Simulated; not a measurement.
# Co3In3Tm3, r2SCAN: a self-consistent calculation at fixed positions

Program: an electronic-structure code (development build), plane waves with its own PAW datasets. The cell is a known structure type with other elements put in, then strained and with its atoms displaced. It was generated, and needn't be a real material.

## Input

Lengths are in Å, energies in eV and positions fractional. Keys for the starting density, mixing and convergence are left out.

```yaml
crystal:
  lattice:
    - [3.783545, 6.481758, -0.007804]
    - [-3.73693, 6.454845, -0.007666]
    - [-7.0e-05, -0.004548, 3.825901]
  atoms:
    - { symbol: Co, position: [0.995658, 0.018877, 0.5558] }
    - { symbol: In, position: [0.760251, 0.218663, 0.023912] }
    - { symbol: In, position: [0.299657, 0.013066, 0.000712] }
    - { symbol: In, position: [0.01071, 0.740209, 0.007186] }
    - { symbol: Tm, position: [0.420927, 0.580426, 0.491162] }
    - { symbol: Tm, position: [0.592868, 0.999065, 0.455366] }
    - { symbol: Tm, position: [0.019827, 0.373956, 0.538989] }
    - { symbol: Co, position: [0.323379, 0.355054, 0.957442] }
    - { symbol: Co, position: [0.671822, 0.678219, 0.989435] }
kpoints:
  mp_grid: { grid: [3, 3, 5], shift: [0.0, 0.5, 0.5] }
magnetization:
  spin_polarized: false
scf:
  occupations: { method: fermi_dirac }
  lower_state_search: standard
hamiltonian:
  pseudopotentials: { kind: paw }
  xc: r2scan
basis:
  ecutwfc: 500
```

## Result

- Free energy: -70995.9187 eV per cell, -7888.4354 eV per atom (its zero depends on the PAW datasets)
- Energy extrapolated to zero smearing: -70995.3688 eV per cell
- Valence electrons: 159
- k-points at the start of the run: 23
- Spin: not polarised

Electrons near each atom are the smooth valence density's integral over a sphere (radii in Å: Co 1.39, In 1.40, Tm 1.40). The spheres may overlap, only waves up to 11 Å⁻¹ are summed, and the values aren't ionic charges.

| Atom | Electrons |
|---|---|
| Co 1 | 16.67 |
| In 2 | 11.67 |
| In 3 | 11.67 |
| In 4 | 11.58 |
| Tm 5 | 20.83 |
| Tm 6 | 20.96 |
| Tm 7 | 20.91 |
| Co 8 | 16.59 |
| Co 9 | 16.46 |

Long-wave Fourier components of the smooth valence density, as its integral over the cell times exp(-iG·r), in electrons:

| h k l | d, Å | Re | Im |
|---|---|---|---|
| 1 0 0 | 6.522 | -5.13 | -1.07 |
| 0 1 0 | 6.481 | -0.02 | -5.50 |
| 1 1 0 | 6.468 | -6.44 | 0.70 |
| 0 0 1 | 3.826 | -10.5 | 6.11 |
| 1 -1 0 | 3.760 | 13.7 | 28.8 |
| 2 1 0 | 3.752 | 11.4 | -12.7 |
| 1 2 0 | 3.729 | 2.68 | 10.4 |
| 1 0 -1 | 3.302 | -12.4 | -10.1 |
| 1 0 1 | 3.298 | -0.33 | 11.5 |
| 1 1 -1 | 3.296 | -14.9 | 3.97 |
| 0 1 -1 | 3.296 | -11.9 | 11.1 |
| 0 1 1 | 3.293 | -1.85 | 1.35 |
| 1 1 1 | 3.289 | -7.95 | 6.14 |
| 2 0 0 | 3.261 | 22.8 | -0.45 |

This state isn't known to be the ground state.
